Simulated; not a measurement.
# SrMg, PBE: a self-consistent calculation at fixed positions

Program: an electronic-structure code (development build), plane waves with its own PAW datasets. The cell matches entry 1522615 of the Crystallography Open Database, at 1.003 times its volume per atom.

## Input

Lengths are in Å, energies in eV and positions fractional. Keys for the starting density, mixing and convergence are left out.

```yaml
crystal:
  lattice:
    - [3.912343, 0.0, 0.0]
    - [0.0, 3.912343, 0.0]
    - [0.0, 0.0, 3.912343]
  atoms:
    - { symbol: Sr, position: [0.5, 0.5, 0.5] }
    - { symbol: Mg, position: [0.0, 0.0, 0.0] }
kpoints:
  mp_grid: { grid: [5, 5, 5], shift: [0.5, 0.5, 0.5] }
magnetization:
  spin_polarized: false
scf:
  occupations: { method: fermi_dirac }
  lower_state_search: "off"
hamiltonian:
  pseudopotentials: { kind: paw }
  xc: pbe
basis:
  ecutwfc: 420
```

## Result

- Free energy: -5467.9131 eV per cell, -2733.9566 eV per atom (its zero depends on the PAW datasets)
- Energy extrapolated to zero smearing: -5467.8810 eV per cell
- Valence electrons: 20
- k-points at the start of the run: 10
- Spin: not polarised

Electrons near each atom are the smooth valence density's integral over a sphere (radii in Å: Sr 1.40, Mg 1.40). The spheres may overlap, only waves up to 11 Å⁻¹ are summed, and the values aren't ionic charges.

| Atom | Electrons |
|---|---|
| Sr 1 | 8.10 |
| Mg 2 | 8.92 |

Long-wave Fourier components of the smooth valence density, as its integral over the cell times exp(-iG·r), in electrons:

| h k l | d, Å | Re | Im |
|---|---|---|---|
| 0 0 1 | 3.912 | 1.92 | 0.00 |
| 0 1 0 | 3.912 | 1.92 | 0.00 |
| 1 0 0 | 3.912 | 1.92 | 0.00 |
| 0 1 1 | 2.766 | 11.0 | 0.00 |
| 0 1 -1 | 2.766 | 11.0 | 0.00 |
| 1 0 1 | 2.766 | 11.0 | 0.00 |
| 1 0 -1 | 2.766 | 11.0 | 0.00 |
| 1 1 0 | 2.766 | 11.0 | 0.00 |
| 1 -1 0 | 2.766 | 11.0 | 0.00 |
| 1 1 1 | 2.259 | 3.04 | 0.00 |
| 1 1 -1 | 2.259 | 3.04 | 0.00 |
| 1 -1 1 | 2.259 | 3.04 | 0.00 |
| 1 -1 -1 | 2.259 | 3.04 | 0.00 |
| 0 0 2 | 1.956 | 7.89 | 0.00 |

This state isn't known to be the ground state.
